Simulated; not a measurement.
# Br4Se4, a composed functional: a self-consistent calculation at fixed positions

Program: an electronic-structure code (development build), plane waves with its own PAW datasets. The cell is a known structure type with other elements put in, at an estimated volume, with no exact symmetry. It was generated, and needn't be a real material.

## Input

Lengths are in Å, energies in eV and positions fractional. Keys for the starting density, mixing and convergence are left out.

```yaml
crystal:
  lattice:
    - [-14.04844603, 0.01752555, 0.01724396]
    - [0.00094697, -3.35558435, 2.65708879]
    - [-0.00745354, 3.35507529, 2.65644144]
  atoms:
    - { symbol: Br, position: [0.828229, 0.942782, 0.054696] }
    - { symbol: Br, position: [0.168451, 0.06183, 0.977518] }
    - { symbol: Br, position: [0.672262, 0.434583, 0.536786] }
    - { symbol: Br, position: [0.325416, 0.556801, 0.461808] }
    - { symbol: Se, position: [0.956801, 0.18029, 0.446006] }
    - { symbol: Se, position: [0.054989, 0.457965, 0.18999] }
    - { symbol: Se, position: [0.557313, 0.682356, 0.93975] }
    - { symbol: Se, position: [0.450746, 0.956101, 0.722217] }
kpoints:
  mp_grid: { grid: [2, 4, 4], shift: [0.5, 0.0, 0.0] }
magnetization:
  spin_polarized: false
scf:
  occupations: { method: fermi_dirac }
  lower_state_search: "off"
hamiltonian:
  pseudopotentials: { kind: paw }
  xc: { exchange: rpw86, correlation: pbe }
basis:
  ecutwfc: 420
```

## Result

- Free energy: -33281.9801 eV per cell, -4160.2475 eV per atom (its zero depends on the PAW datasets)
- Energy extrapolated to zero smearing: -33281.9790 eV per cell
- Valence electrons: 92
- k-points at the start of the run: 16
- Spin: not polarised

Electrons near each atom are the smooth valence density's integral over a sphere (radii in Å: Br 1.40, Se 1.40). The spheres may overlap, only waves up to 11 Å⁻¹ are summed, and the values aren't ionic charges.

| Atom | Electrons |
|---|---|
| Br 1 | 5.94 |
| Br 2 | 6.02 |
| Br 3 | 5.98 |
| Br 4 | 5.94 |
| Se 5 | 14.89 |
| Se 6 | 14.97 |
| Se 7 | 14.95 |
| Se 8 | 14.89 |

Long-wave Fourier components of the smooth valence density, as its integral over the cell times exp(-iG·r), in electrons:

| h k l | d, Å | Re | Im |
|---|---|---|---|
| 1 0 0 | 14.048 | 0.49 | -0.33 |
| 2 0 0 | 7.024 | 33.6 | -3.09 |
| 3 0 0 | 4.683 | 1.61 | -0.78 |
| 0 1 0 | 4.166 | 0.15 | -0.12 |
| 0 0 1 | 4.165 | 2.18 | 0.26 |
| 1 0 1 | 3.997 | -8.92 | -31.3 |
| 1 1 0 | 3.995 | -6.56 | -27.6 |
| 1 -1 0 | 3.994 | -4.68 | 28.0 |
| 1 0 -1 | 3.990 | -7.54 | 31.2 |
| 2 0 1 | 3.588 | -5.31 | -15.7 |
| 2 1 0 | 3.584 | 5.66 | 18.8 |
| 2 -1 0 | 3.583 | -2.98 | 20.3 |
| 2 0 -1 | 3.577 | 6.71 | -18.4 |
| 4 0 0 | 3.512 | 7.52 | -1.95 |

This state isn't known to be the ground state.
